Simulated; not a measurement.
# GdBi2O4I, PBE: a self-consistent calculation at fixed positions

Program: an electronic-structure code (development build), plane waves with its own PAW datasets. The cell is strained, with displaced atoms. It was generated, and needn't be a real material.

## Input

Lengths are in Å, energies in eV and positions fractional. Keys for the starting density, mixing and convergence are left out.

```yaml
crystal:
  lattice:
    - [4.03577, -0.015357, -0.010062]
    - [-0.015357, 4.076223, 0.026356]
    - [-0.024548, 0.064303, 9.867228]
  atoms:
    - { symbol: Gd, position: [0.014688, 0.956765, 0.992849] }
    - { symbol: Bi, position: [0.494071, 0.492212, 0.729106] }
    - { symbol: Bi, position: [0.504628, 0.521593, 0.261151] }
    - { symbol: O, position: [0.501085, 0.01397, 0.858623] }
    - { symbol: O, position: [0.039964, 0.539691, 0.843611] }
    - { symbol: O, position: [0.455081, 0.988195, 0.172468] }
    - { symbol: O, position: [0.054163, 0.553678, 0.12967] }
    - { symbol: I, position: [0.009752, 0.975096, 0.490826] }
kpoints:
  mp_grid: { grid: [5, 5, 2], shift: [0.5, 0.0, 0.5] }
magnetization:
  spin_polarized: false
scf:
  occupations: { method: fermi_dirac }
  lower_state_search: "off"
hamiltonian:
  pseudopotentials: { kind: paw }
  xc: pbe
basis:
  ecutwfc: 420
```

## Result

- Free energy: -43904.1479 eV per cell, -5488.0185 eV per atom (its zero depends on the PAW datasets)
- Energy extrapolated to zero smearing: -43903.7662 eV per cell
- Valence electrons: 89
- k-points at the start of the run: 25
- Spin: not polarised

Electrons near each atom are the smooth valence density's integral over a sphere (radii in Å: Gd 1.40, Bi 1.40, O 0.95, I 1.40). The spheres may overlap, only waves up to 11 Å⁻¹ are summed, and the values aren't ionic charges.

| Atom | Electrons |
|---|---|
| Gd 1 | 15.87 |
| Bi 2 | 12.59 |
| Bi 3 | 12.70 |
| O 4 | 5.59 |
| O 5 | 5.63 |
| O 6 | 5.64 |
| O 7 | 5.64 |
| I 8 | 15.10 |

Long-wave Fourier components of the smooth valence density, as its integral over the cell times exp(-iG·r), in electrons:

| h k l | d, Å | Re | Im |
|---|---|---|---|
| 0 0 1 | 9.867 | 11.8 | -0.29 |
| 0 0 2 | 4.933 | -0.92 | 1.94 |
| 0 1 0 | 4.076 | 5.36 | 9.24 |
| 1 0 0 | 4.036 | 5.08 | -6.46 |
| 0 1 1 | 3.784 | 4.17 | 1.81 |
| 0 1 -1 | 3.750 | -0.88 | 4.47 |
| 1 0 -1 | 3.742 | 3.72 | -3.86 |
| 1 0 1 | 3.729 | 2.07 | -1.97 |
| 0 0 3 | 3.289 | -11.8 | 0.70 |
| 0 1 2 | 3.162 | 35.8 | 7.27 |
| 1 0 -2 | 3.131 | 40.2 | -2.46 |
| 0 1 -2 | 3.122 | 34.4 | -0.85 |
| 1 0 2 | 3.116 | 37.0 | 1.66 |
| 1 -1 0 | 2.879 | 16.4 | -6.34 |

This state isn't known to be the ground state.
